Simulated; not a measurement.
# F6PtMn, a composed functional: a self-consistent calculation at fixed positions

Program: an electronic-structure code (development build), plane waves with its own PAW datasets. The cell is strained, with displaced atoms. It was generated, and needn't be a real material.

## Input

Lengths are in Å, energies in eV and positions fractional. Keys for the starting density, mixing and convergence are left out.

```yaml
crystal:
  lattice:
    - [4.953822, 0.021374, -0.028046]
    - [-2.458401, 4.467332, -0.000814]
    - [-0.038476, -3.001308, 4.650506]
  atoms:
    - { symbol: F, position: [0.254747, 0.934646, 0.788352] }
    - { symbol: F, position: [0.898286, 0.13177, 0.75303] }
    - { symbol: F, position: [0.647577, 0.542567, 0.773657] }
    - { symbol: F, position: [0.770282, 0.122626, 0.244485] }
    - { symbol: F, position: [0.134709, 0.907734, 0.23631] }
    - { symbol: F, position: [0.364234, 0.48829, 0.258422] }
    - { symbol: Pt, position: [0.997164, 0.979429, 0.996696] }
    - { symbol: Mn, position: [0.497747, 0.009708, 0.512159] }
kpoints:
  mp_grid: { grid: [3, 3, 2], shift: [0, 0, 0] }
magnetization:
  spin_polarized: false
scf:
  occupations: { method: gaussian, width: 0.0274 }
hamiltonian:
  pseudopotentials: { kind: paw }
  xc: { preset: r2scan0, exx: 0.261 }
basis:
  ecutwfc: 500
```

## Result

The hybrid ran on the mesh above. Its free energy and density were then corrected to a 4×5×4 mesh, by adding the change that an r2SCAN run showed between the two meshes.

- Free energy: -21284.1392 eV per cell, -2660.5174 eV per atom (its zero depends on the PAW datasets)
- Valence electrons: 75
- k-points at the start of the run: 10
- Spin: not polarised

Electrons near each atom are the smooth valence density's integral over a sphere (radii in Å: F 0.96, Pt 1.40, Mn 1.40). The spheres may overlap, only waves up to 11 Å⁻¹ are summed, and the values aren't ionic charges.

| Atom | Electrons |
|---|---|
| F 1 | 6.94 |
| F 2 | 6.77 |
| F 3 | 6.90 |
| F 4 | 6.82 |
| F 5 | 6.94 |
| F 6 | 6.77 |
| Pt 7 | 18.64 |
| Mn 8 | 14.34 |

Long-wave Fourier components of the smooth valence density, as its integral over the cell times exp(-iG·r), in electrons:

| h k l | d, Å | Re | Im |
|---|---|---|---|
| 0 0 1 | 4.640 | 4.54 | 0.97 |
| 0 1 -1 | 4.271 | 3.57 | 1.74 |
| 1 0 0 | 4.137 | 3.10 | -0.61 |
| 1 -1 0 | 4.133 | 5.64 | -2.29 |
| 0 1 0 | 3.755 | 30.8 | -0.91 |
| 1 0 -1 | 3.711 | 29.2 | 0.06 |
| 1 -1 1 | 3.659 | 29.3 | -2.12 |
| 0 1 -2 | 2.757 | 14.6 | 4.32 |
| 1 -1 -1 | 2.719 | 13.7 | -2.91 |
| 1 0 1 | 2.700 | 14.5 | -0.47 |
| 1 1 -1 | 2.566 | 3.73 | 2.57 |
| 1 -2 1 | 2.547 | 6.89 | -2.72 |
| 2 -1 0 | 2.477 | 3.93 | 0.29 |
| 1 0 -2 | 2.359 | -3.09 | 0.08 |

This state isn't known to be the ground state.
